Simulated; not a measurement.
# Cl8Pa2, a composed functional: a self-consistent calculation at fixed positions

Program: an electronic-structure code (development build), plane waves with its own PAW datasets. The cell is a known structure type with other elements put in, at an estimated volume. It was generated, and needn't be a real material.

## Input

Lengths are in Å, energies in eV and positions fractional. Keys for the starting density, mixing and convergence are left out.

```yaml
crystal:
  lattice:
    - [-4.210592, 4.210592, 3.796881]
    - [4.210592, -4.210592, 3.796881]
    - [4.210592, 4.210592, -3.796881]
  atoms:
    - { symbol: Cl, position: [0.361, 0.804, 0.557] }
    - { symbol: Cl, position: [0.804, 0.747, 0.443] }
    - { symbol: Cl, position: [0.747, 0.804, 0.943] }
    - { symbol: Cl, position: [0.804, 0.361, 0.057] }
    - { symbol: Cl, position: [0.639, 0.196, 0.443] }
    - { symbol: Cl, position: [0.196, 0.639, 0.943] }
    - { symbol: Cl, position: [0.253, 0.196, 0.057] }
    - { symbol: Cl, position: [0.196, 0.253, 0.557] }
    - { symbol: Pa, position: [0.125, 0.875, 0.25] }
    - { symbol: Pa, position: [0.875, 0.125, 0.75] }
kpoints:
  mp_grid: { grid: [3, 3, 3], shift: [0.5, 0.5, 0.5] }
magnetization:
  spin_polarized: false
scf:
  occupations: { method: fermi_dirac }
  lower_state_search: "off"
hamiltonian:
  pseudopotentials: { kind: paw }
  xc: { exchange: { rpw86: 0.23, b88: 0.77 }, correlation: pbe }
basis:
  ecutwfc: 420
```

## Result

- Free energy: -36126.9514 eV per cell, -3612.6951 eV per atom (its zero depends on the PAW datasets)
- Energy extrapolated to zero smearing: -36126.6638 eV per cell
- Valence electrons: 82
- k-points at the start of the run: 6
- Spin: not polarised

Electrons near each atom are the smooth valence density's integral over a sphere (radii in Å: Cl 1.28, Pa 1.40). The spheres may overlap, only waves up to 11 Å⁻¹ are summed, and the values aren't ionic charges.

| Atom | Electrons |
|---|---|
| Cl 1 | 6.26 |
| Cl 2 | 6.26 |
| Cl 3 | 6.26 |
| Cl 4 | 6.26 |
| Cl 5 | 6.26 |
| Cl 6 | 6.26 |
| Cl 7 | 6.26 |
| Cl 8 | 6.26 |
| Pa 9 | 9.64 |
| Pa 10 | 9.64 |

Long-wave Fourier components of the smooth valence density, as its integral over the cell times exp(-iG·r), in electrons:

| h k l | d, Å | Re | Im |
|---|---|---|---|
| 0 1 0 | 5.639 | 13.1 | 0.00 |
| 0 1 -1 | 5.639 | -13.1 | 0.00 |
| 1 0 0 | 5.639 | 13.1 | 0.00 |
| 1 0 -1 | 5.639 | 13.1 | 0.00 |
| 1 -1 -1 | 4.211 | 19.3 | 0.00 |
| 1 -1 1 | 4.211 | -19.3 | 0.00 |
| 2 -1 -1 | 3.374 | -1.49 | 0.00 |
| 0 1 1 | 3.374 | -1.49 | 0.00 |
| 0 1 -2 | 3.374 | 1.49 | 0.00 |
| 1 0 1 | 3.374 | 1.49 | 0.00 |
| 1 0 -2 | 3.374 | 1.49 | 0.00 |
| 1 -2 0 | 3.374 | 1.49 | 0.00 |
| 1 -2 1 | 3.374 | 1.49 | 0.00 |
| 2 -1 0 | 3.374 | 1.49 | 0.00 |

This state isn't known to be the ground state.
